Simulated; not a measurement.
# Cu3AlSe4S, PBE: a self-consistent calculation at fixed positions

Program: an electronic-structure code (development build), plane waves with its own PAW datasets. The cell is a crystal's, with a point defect. It was generated, and needn't be a real material.

## Input

Lengths are in Å, energies in eV and positions fractional. Keys for the starting density, mixing and convergence are left out.

```yaml
crystal:
  lattice:
    - [5.811914, -0.000424, -0.000995]
    - [-0.000424, 5.779603, -0.017087]
    - [-0.000995, -0.017087, 5.73968]
  atoms:
    - { symbol: Cu, position: [0.991858, 0.503879, 0.497919] }
    - { symbol: Cu, position: [0.496543, 0.989151, 0.490561] }
    - { symbol: Cu, position: [0.494494, 0.501356, 0.004098] }
    - { symbol: Al, position: [0.503044, 0.499991, 0.498236] }
    - { symbol: Se, position: [0.260499, 0.24818, 0.256268] }
    - { symbol: Se, position: [0.257934, 0.743233, 0.747371] }
    - { symbol: Se, position: [0.747038, 0.744795, 0.252736] }
    - { symbol: Se, position: [0.751528, 0.249994, 0.744973] }
    - { symbol: S, position: [0.171621, 0.784834, 0.149403] }
kpoints:
  mp_grid: { grid: [3, 3, 3], shift: [0.0, 0.0, 0.5] }
magnetization:
  spin_polarized: false
scf:
  occupations: { method: fermi_dirac }
  lower_state_search: "off"
hamiltonian:
  pseudopotentials: { kind: paw }
  xc: pbe
basis:
  ecutwfc: 420
```

## Result

- Free energy: -43192.2070 eV per cell, -4799.1341 eV per atom (its zero depends on the PAW datasets)
- Energy extrapolated to zero smearing: -43192.1252 eV per cell
- Valence electrons: 130
- k-points at the start of the run: 14
- Spin: not polarised

Electrons near each atom are the smooth valence density's integral over a sphere (radii in Å: Cu 1.40, Al 1.40, Se 1.40, S 1.32). The spheres may overlap, only waves up to 11 Å⁻¹ are summed, and the values aren't ionic charges.

| Atom | Electrons |
|---|---|
| Cu 1 | 18.49 |
| Cu 2 | 18.51 |
| Cu 3 | 18.54 |
| Al 4 | 2.19 |
| Se 5 | 15.04 |
| Se 6 | 15.11 |
| Se 7 | 15.07 |
| Se 8 | 15.00 |
| S 9 | 5.16 |

Long-wave Fourier components of the smooth valence density, as its integral over the cell times exp(-iG·r), in electrons:

| h k l | d, Å | Re | Im |
|---|---|---|---|
| 1 0 0 | 5.812 | -18.9 | -4.11 |
| 0 1 0 | 5.779 | -19.2 | 6.23 |
| 0 0 1 | 5.740 | -18.0 | -5.52 |
| 1 -1 0 | 4.098 | -17.9 | -2.08 |
| 1 1 0 | 4.098 | -11.4 | -0.66 |
| 0 1 -1 | 4.085 | -17.7 | 2.47 |
| 1 0 -1 | 4.085 | -11.2 | -3.26 |
| 1 0 1 | 4.083 | -16.8 | -2.56 |
| 0 1 1 | 4.061 | -11.5 | 0.03 |
| 1 1 -1 | 3.342 | 45.8 | -42.0 |
| 1 -1 1 | 3.342 | 39.7 | -43.7 |
| 1 -1 -1 | 3.329 | 47.0 | 43.6 |
| 1 1 1 | 3.328 | 47.3 | 47.2 |
| 2 0 0 | 2.906 | -0.45 | 3.34 |

This state isn't known to be the ground state.
